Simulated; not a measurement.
# Ga4CaBaO8, PBE: a self-consistent calculation at fixed positions

Program: an electronic-structure code (development build), plane waves with its own PAW datasets. The cell is strained, with displaced atoms. It was generated, and needn't be a real material.

## Input

Lengths are in Å, energies in eV and positions fractional. Keys for the starting density, mixing and convergence are left out.

```yaml
crystal:
  lattice:
    - [-0.035259, -0.005755, 5.119729]
    - [4.055677, -4.538241, 2.536805]
    - [4.279514, 4.707263, -2.593192]
  atoms:
    - { symbol: Ga, position: [0.68243, 0.076219, 0.472408] }
    - { symbol: Ga, position: [0.248852, 0.91306, 0.553731] }
    - { symbol: Ga, position: [0.651717, 0.553922, 0.869785] }
    - { symbol: Ga, position: [0.284833, 0.463529, 0.133944] }
    - { symbol: Ca, position: [0.923499, 0.494466, 0.507383] }
    - { symbol: Ba, position: [0.995676, 0.014182, 0.010462] }
    - { symbol: O, position: [0.252899, 0.130187, 0.454922] }
    - { symbol: O, position: [0.915359, 0.863173, 0.544806] }
    - { symbol: O, position: [0.288803, 0.536121, 0.860612] }
    - { symbol: O, position: [0.946528, 0.463785, 0.156126] }
    - { symbol: O, position: [0.427687, 0.624633, 0.306543] }
    - { symbol: O, position: [0.758824, 0.336855, 0.715605] }
    - { symbol: O, position: [0.590434, 0.19939, 0.187926] }
    - { symbol: O, position: [0.602154, 0.788063, 0.792334] }
kpoints:
  mp_grid: { grid: [4, 3, 3], shift: [0.0, 0.5, 0.5] }
magnetization:
  spin_polarized: false
scf:
  occupations: { method: fermi_dirac }
  lower_state_search: "off"
hamiltonian:
  pseudopotentials: { kind: paw }
  xc: pbe
basis:
  ecutwfc: 420
```

## Result

- Free energy: -27441.5695 eV per cell, -1960.1121 eV per atom (its zero depends on the PAW datasets)
- Energy extrapolated to zero smearing: -27441.5695 eV per cell
- Valence electrons: 120
- k-points at the start of the run: 19
- Spin: not polarised

Electrons near each atom are the smooth valence density's integral over a sphere (radii in Å: Ga 1.40, Ca 1.40, Ba 1.40, O 0.95). The spheres may overlap, only waves up to 11 Å⁻¹ are summed, and the values aren't ionic charges.

| Atom | Electrons |
|---|---|
| Ga 1 | 13.73 |
| Ga 2 | 13.04 |
| Ga 3 | 14.41 |
| Ga 4 | 14.29 |
| Ca 5 | 8.53 |
| Ba 6 | 7.36 |
| O 7 | 5.73 |
| O 8 | 6.02 |
| O 9 | 5.67 |
| O 10 | 5.72 |
| O 11 | 5.87 |
| O 12 | 5.84 |
| O 13 | 5.66 |
| O 14 | 5.81 |

Long-wave Fourier components of the smooth valence density, as the integral over the cell of the density times exp(-iG·r), in electrons:

| h k l | d, Å | Re | Im |
|---|---|---|---|
| 0 0 1 | 6.314 | -11.1 | 1.58 |
| 0 1 0 | 6.064 | -10.7 | 0.32 |
| 0 1 -1 | 4.617 | -15.7 | -2.66 |
| 1 1 -1 | 4.481 | -14.2 | -0.90 |
| 1 0 0 | 4.474 | -5.54 | 3.93 |
| 1 0 -1 | 4.388 | 7.85 | -0.87 |
| 1 1 0 | 4.335 | 9.89 | -1.38 |
| 0 1 1 | 4.165 | -40.9 | 1.06 |
| 1 1 -2 | 3.218 | -15.0 | 1.34 |
| 1 0 1 | 3.192 | -17.8 | -2.42 |
| 0 0 2 | 3.157 | 13.7 | -3.11 |
| 1 -1 0 | 3.145 | -3.24 | 1.78 |
| 1 2 -1 | 3.130 | -4.73 | -4.99 |
| 1 0 -2 | 3.100 | 27.8 | 10.4 |

This state isn't known to be the ground state.
